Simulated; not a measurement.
# La2Ga3Ti, a composed functional: a self-consistent calculation at fixed positions

Program: an electronic-structure code (development build), plane waves with its own PAW datasets. The cell is a crystal's, with a point defect. It was generated, and needn't be a real material.

## Input

Lengths are in Å, energies in eV and positions fractional. Keys for the starting density, mixing and convergence are left out.

```yaml
crystal:
  lattice:
    - [0.112333, 4.324587, 4.350504]
    - [4.16645, 0.200515, 4.262322]
    - [4.301908, 4.371863, 0.065057]
  atoms:
    - { symbol: La, position: [0.174224, 0.041018, 0.111515] }
    - { symbol: La, position: [0.866159, 0.882346, 0.838394] }
    - { symbol: Ga, position: [0.477876, 0.505868, 0.565548] }
    - { symbol: Ga, position: [0.972109, 0.50551, 0.519207] }
    - { symbol: Ti, position: [0.543036, 0.447936, 0.997769] }
    - { symbol: Ga, position: [0.567971, 0.903814, 0.533799] }
kpoints:
  mp_grid: { grid: [2, 2, 2], shift: [0, 0, 0] }
magnetization:
  spin_polarized: false
scf:
  occupations: { method: fermi_dirac }
hamiltonian:
  pseudopotentials: { kind: paw }
  xc:
    exchange: pbe
    correlation: pbe
    exx: { coeff: 0.395, omega: 0.163 }
basis:
  ecutwfc: 420
```

## Result

The hybrid ran on the mesh above. Its free energy and density were then corrected to a 4×4×4 mesh, by adding the change that a PBE run showed between the two meshes.

- Free energy: -26365.6631 eV per cell, -4394.2772 eV per atom (its zero depends on the PAW datasets)
- Valence electrons: 73
- k-points at the start of the run: 8
- Spin: not polarised

Electrons near each atom are the smooth valence density's integral over a sphere (radii in Å: La 1.40, Ga 1.40, Ti 1.40). The spheres may overlap, only waves up to 11 Å⁻¹ are summed, and the values aren't ionic charges.

| Atom | Electrons |
|---|---|
| La 1 | 8.15 |
| La 2 | 8.21 |
| Ga 3 | 11.96 |
| Ga 4 | 12.03 |
| Ti 5 | 10.57 |
| Ga 6 | 12.09 |

Long-wave Fourier components of the smooth valence density, as its integral over the cell times exp(-iG·r), in electrons:

| h k l | d, Å | Re | Im |
|---|---|---|---|
| 1 1 1 | 5.032 | 12.0 | 1.26 |
| 0 0 1 | 4.933 | -13.2 | 9.87 |
| 1 0 0 | 4.855 | -11.5 | 6.56 |
| 0 1 0 | 4.723 | -10.2 | 6.95 |
| 1 1 0 | 4.272 | -0.12 | -1.61 |
| 1 0 1 | 4.240 | -3.77 | -7.60 |
| 0 1 1 | 4.173 | 4.31 | -12.3 |
| 1 1 2 | 3.066 | -11.4 | -5.59 |
| 2 1 1 | 3.065 | -5.03 | 4.70 |
| 1 0 -1 | 2.995 | 8.59 | 0.10 |
| 1 2 1 | 2.974 | -5.58 | -4.43 |
| 0 1 -1 | 2.956 | 11.6 | -3.99 |
| 1 -1 0 | 2.890 | 7.11 | 1.21 |
| 2 1 2 | 2.623 | -18.2 | -1.07 |

This state isn't known to be the ground state.
